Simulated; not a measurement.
# Sb2Yb2Pd2, a composed functional: a self-consistent calculation at fixed positions

Program: an electronic-structure code (development build), plane waves with its own PAW datasets. The cell is disordered. It was generated, and needn't be a real material.

## Input

Lengths are in Å, energies in eV and positions fractional. Keys for the starting density, mixing and convergence are left out.

```yaml
crystal:
  lattice:
    - [4.835405, -0.357726, 0.942571]
    - [-1.385193, 5.312346, -0.967623]
    - [0.540682, 0.607927, 5.683057]
  atoms:
    - { symbol: Sb, position: [0.745287, 0.701148, 0.393801] }
    - { symbol: Sb, position: [0.416137, 0.37995, 0.115701] }
    - { symbol: Yb, position: [0.831945, 0.050782, 0.009792] }
    - { symbol: Yb, position: [0.335944, 0.007252, 0.524787] }
    - { symbol: Pd, position: [0.201613, 0.717875, 0.986274] }
    - { symbol: Pd, position: [0.863567, 0.444793, 0.692208] }
kpoints:
  mp_grid: { grid: [4, 4, 3], shift: [0.5, 0.0, 0.5] }
magnetization:
  spin_polarized: false
scf:
  occupations: { method: fermi_dirac }
  lower_state_search: "off"
hamiltonian:
  pseudopotentials: { kind: paw }
  xc:
    exchange: { pbe: { weight: 1.0, kappa: 0.975, mu: 0.2578 } }
    correlation: lda
basis:
  ecutwfc: 420
```

## Result

- Free energy: -55139.3989 eV per cell, -9189.8998 eV per atom (its zero depends on the PAW datasets)
- Energy extrapolated to zero smearing: -55139.2981 eV per cell
- Valence electrons: 114
- k-points at the start of the run: 24
- Spin: not polarised

Electrons near each atom are the smooth valence density's integral over a sphere (radii in Å: Sb 1.40, Yb 1.40, Pd 1.40). The spheres may overlap, only waves up to 11 Å⁻¹ are summed, and the values aren't ionic charges.

| Atom | Electrons |
|---|---|
| Sb 1 | 13.37 |
| Sb 2 | 13.30 |
| Yb 3 | 22.18 |
| Yb 4 | 22.12 |
| Pd 5 | 17.36 |
| Pd 6 | 17.35 |

Long-wave Fourier components of the smooth valence density, as its integral over the cell times exp(-iG·r), in electrons:

| h k l | d, Å | Re | Im |
|---|---|---|---|
| 0 0 1 | 5.522 | 9.86 | 1.92 |
| 0 1 0 | 5.231 | 9.90 | 5.82 |
| 1 0 0 | 4.479 | 3.30 | 3.06 |
| 1 -1 0 | 4.156 | -10.6 | -12.1 |
| 1 0 1 | 4.023 | 10.9 | 16.0 |
| 0 1 1 | 3.798 | 2.29 | -6.81 |
| 0 1 -1 | 3.798 | -6.48 | 0.17 |
| 1 -1 1 | 3.784 | 9.31 | 8.57 |
| 1 0 -1 | 3.108 | 13.7 | -7.80 |
| 1 -1 -1 | 2.994 | -3.19 | 54.8 |
| 1 1 0 | 2.950 | 3.24 | -2.31 |
| 1 1 1 | 2.808 | 55.1 | 39.4 |
| 0 0 2 | 2.761 | 35.9 | -12.3 |
| 1 -2 0 | 2.682 | -5.94 | 13.6 |

This state isn't known to be the ground state.
